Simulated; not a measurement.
# NaFeO2, a composed functional: a self-consistent calculation at fixed positions

Program: an electronic-structure code (development build), plane waves with its own PAW datasets. The cell matches entry 1010644 of the Crystallography Open Database, at 0.982 times its volume per atom.

## Input

Lengths are in Å, energies in eV and positions fractional. Keys for the starting density, mixing and convergence are left out.

```yaml
crystal:
  lattice:
    - [5.55684321, 0.0, 0.0]
    - [4.74657793, 2.8893696, 0.0]
    - [4.74657793, 1.33107767, 2.56450799]
  atoms:
    - { symbol: Na, position: [0.0, 0.0, 0.0] }
    - { symbol: Fe, position: [0.5, 0.5, 0.5] }
    - { symbol: O, position: [0.222, 0.222, 0.222] }
    - { symbol: O, position: [0.778, 0.778, 0.778] }
kpoints:
  mp_grid: { grid: [7, 7, 7], shift: [0.0, 0.0, 0.0] }
magnetization:
  spin_polarized: false
scf:
  occupations: { method: fermi_dirac }
  lower_state_search: "off"
hamiltonian:
  pseudopotentials: { kind: paw }
  xc:
    exchange: { pbe: { weight: 1.0, kappa: 0.621, mu: 0.2202 } }
    correlation: lda
basis:
  ecutwfc: 420
```

## Result

- Free energy: -7151.9817 eV per cell, -1787.9954 eV per atom (its zero depends on the PAW datasets)
- Energy extrapolated to zero smearing: -7151.9108 eV per cell
- Valence electrons: 37
- k-points at the start of the run: 44
- Spin: not polarised

Electrons near each atom are the smooth valence density's integral over a sphere (radii in Å: Na 1.40, Fe 1.40, O 0.95). The spheres may overlap, only waves up to 11 Å⁻¹ are summed, and the values aren't ionic charges.

| Atom | Electrons |
|---|---|
| Na 1 | 8.40 |
| Fe 2 | 16.74 |
| O 3 | 5.74 |
| O 4 | 5.74 |

Long-wave Fourier components of the smooth valence density, as its integral over the cell times exp(-iG·r), in electrons:

| h k l | d, Å | Re | Im |
|---|---|---|---|
| 1 1 1 | 5.280 | -11.7 | 0.00 |
| 2 2 2 | 2.640 | 12.6 | 0.00 |
| 1 0 0 | 2.564 | -2.74 | 0.00 |
| 0 0 1 | 2.564 | -2.74 | 0.00 |
| 0 1 0 | 2.564 | -2.74 | 0.00 |
| 0 1 1 | 2.469 | 8.87 | 0.00 |
| 1 1 0 | 2.469 | 8.87 | 0.00 |
| 1 0 1 | 2.469 | 8.87 | 0.00 |
| 2 1 1 | 2.173 | 20.0 | 0.00 |
| 1 2 1 | 2.173 | 20.0 | 0.00 |
| 1 1 2 | 2.173 | 20.0 | 0.00 |
| 2 2 1 | 2.009 | 1.54 | 0.00 |
| 1 2 2 | 2.009 | 1.54 | 0.00 |
| 2 1 2 | 2.009 | 1.54 | 0.00 |

This state isn't known to be the ground state.
